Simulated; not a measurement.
# TeZr2Br6, PBE: a self-consistent calculation at fixed positions

Program: an electronic-structure code (development build), plane waves with its own PAW datasets. The cell is a known structure type with other elements put in, at an estimated volume. It was generated, and needn't be a real material.

## Input

Lengths are in Å, energies in eV and positions fractional. Keys for the starting density, mixing and convergence are left out.

```yaml
crystal:
  lattice:
    - [0.0, 7.034487, 0.0]
    - [7.034487, 0.0, 0.0]
    - [3.517243, 3.517243, -4.974177]
  atoms:
    - { symbol: Te, position: [0.0, 0.0, 0.0] }
    - { symbol: Zr, position: [0.25, 0.75, 0.5] }
    - { symbol: Zr, position: [0.75, 0.25, 0.5] }
    - { symbol: Br, position: [0.25, 0.25, 0.5] }
    - { symbol: Br, position: [0.75, 0.75, 0.5] }
    - { symbol: Br, position: [0.251, 0.251, 0.0] }
    - { symbol: Br, position: [0.251, 0.749, 0.0] }
    - { symbol: Br, position: [0.749, 0.749, 0.0] }
    - { symbol: Br, position: [0.749, 0.251, 0.0] }
kpoints:
  mp_grid: { grid: [3, 3, 4], shift: [0.5, 0.5, 0.0] }
magnetization:
  spin_polarized: false
scf:
  occupations: { method: fermi_dirac }
  lower_state_search: "off"
hamiltonian:
  pseudopotentials: { kind: paw }
  xc: pbe
basis:
  ecutwfc: 420
```

## Result

- Free energy: -32041.0891 eV per cell, -3560.1210 eV per atom (its zero depends on the PAW datasets)
- Energy extrapolated to zero smearing: -32040.7463 eV per cell
- Valence electrons: 82
- k-points at the start of the run: 14
- Spin: not polarised

Electrons near each atom are the smooth valence density's integral over a sphere (radii in Å: Te 1.40, Zr 1.40, Br 1.40). The spheres may overlap, only waves up to 11 Å⁻¹ are summed, and the values aren't ionic charges.

| Atom | Electrons |
|---|---|
| Te 1 | 14.37 |
| Zr 2 | 9.74 |
| Zr 3 | 9.74 |
| Br 4 | 6.15 |
| Br 5 | 6.15 |
| Br 6 | 6.14 |
| Br 7 | 6.13 |
| Br 8 | 6.14 |
| Br 9 | 6.13 |

Long-wave Fourier components of the smooth valence density, as its integral over the cell times exp(-iG·r), in electrons:

| h k l | d, Å | Re | Im |
|---|---|---|---|
| 0 1 0 | 5.744 | 13.2 | 0.00 |
| 1 0 0 | 5.744 | 13.2 | 0.00 |
| 1 0 1 | 5.744 | 13.2 | 0.00 |
| 0 1 1 | 5.744 | 13.2 | 0.00 |
| 0 0 1 | 4.974 | 5.07 | 0.00 |
| 1 1 1 | 4.974 | 5.05 | 0.00 |
| 1 -1 0 | 4.974 | 5.08 | 0.00 |
| 1 1 0 | 3.517 | 16.9 | 0.00 |
| 1 -1 1 | 3.517 | 16.9 | 0.00 |
| 1 1 2 | 3.517 | 16.9 | 0.00 |
| 1 -1 -1 | 3.517 | 16.9 | 0.00 |
| 0 2 1 | 3.517 | 16.9 | 0.00 |
| 2 0 1 | 3.517 | 16.9 | 0.00 |
| 0 1 2 | 2.999 | 9.18 | 0.00 |

This state isn't known to be the ground state.
